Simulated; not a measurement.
# Sr2SbCoO6, PBE: a self-consistent calculation at fixed positions

Program: an electronic-structure code (development build), plane waves with its own PAW datasets. The cell is a known structure type with other elements put in, then strained and with its atoms displaced. It was generated, and needn't be a real material.

## Input

Lengths are in Å, energies in eV and positions fractional. Keys for the starting density, mixing and convergence are left out.

```yaml
crystal:
  lattice:
    - [0.022658, 5.358395, -0.005201]
    - [5.347878, 0.022658, -0.027338]
    - [2.705153, 2.69431, -3.904998]
  atoms:
    - { symbol: Sr, position: [0.264973, 0.747478, 0.498536] }
    - { symbol: Sr, position: [0.756658, 0.243605, 0.483171] }
    - { symbol: Sb, position: [0.99912, 0.01051, 0.98639] }
    - { symbol: Co, position: [0.513828, 0.510343, 0.989336] }
    - { symbol: O, position: [0.793547, 0.782329, 0.444127] }
    - { symbol: O, position: [0.232307, 0.243387, 0.536385] }
    - { symbol: O, position: [0.266206, 0.258364, 0.954001] }
    - { symbol: O, position: [0.24401, 0.789903, 0.951136] }
    - { symbol: O, position: [0.763247, 0.778728, 0.963041] }
    - { symbol: O, position: [0.766973, 0.256229, 0.968286] }
kpoints:
  mp_grid: { grid: [4, 4, 5], shift: [0.5, 0.0, 0.0] }
magnetization:
  spin_polarized: false
scf:
  occupations: { method: fermi_dirac }
  lower_state_search: "off"
hamiltonian:
  pseudopotentials: { kind: paw }
  xc: pbe
basis:
  ecutwfc: 420
```

## Result

- Free energy: -22103.5523 eV per cell, -2210.3552 eV per atom (its zero depends on the PAW datasets)
- Energy extrapolated to zero smearing: -22103.4987 eV per cell
- Valence electrons: 88
- k-points at the start of the run: 40
- Spin: not polarised

Electrons near each atom are the smooth valence density's integral over a sphere (radii in Å: Sr 1.40, Sb 1.40, Co 1.39, O 0.95). The spheres may overlap, only waves up to 11 Å⁻¹ are summed, and the values aren't ionic charges.

| Atom | Electrons |
|---|---|
| Sr 1 | 8.13 |
| Sr 2 | 8.13 |
| Sb 3 | 16.10 |
| Co 4 | 17.06 |
| O 5 | 5.87 |
| O 6 | 5.90 |
| O 7 | 5.84 |
| O 8 | 5.90 |
| O 9 | 5.85 |
| O 10 | 5.88 |

Long-wave Fourier components of the smooth valence density, as its integral over the cell times exp(-iG·r), in electrons:

| h k l | d, Å | Re | Im |
|---|---|---|---|
| 0 1 1 | 4.428 | -0.74 | 0.29 |
| 1 0 1 | 4.416 | 0.26 | 1.56 |
| 1 0 0 | 4.409 | -0.84 | 1.09 |
| 0 1 0 | 4.386 | 0.00 | -0.15 |
| 0 0 1 | 3.889 | 22.1 | 5.76 |
| 1 1 1 | 3.801 | 22.3 | -1.92 |
| 1 -1 0 | 3.769 | 22.4 | 0.70 |
| 1 1 2 | 2.730 | 19.8 | 1.72 |
| 1 -1 -1 | 2.714 | 19.8 | -2.68 |
| 1 1 0 | 2.707 | 19.9 | -1.02 |
| 1 -1 1 | 2.699 | 19.9 | 0.38 |
| 2 0 1 | 2.679 | 19.4 | -4.11 |
| 0 2 1 | 2.674 | 19.3 | -0.98 |
| 0 1 2 | 2.342 | -5.56 | 0.31 |

This state isn't known to be the ground state.
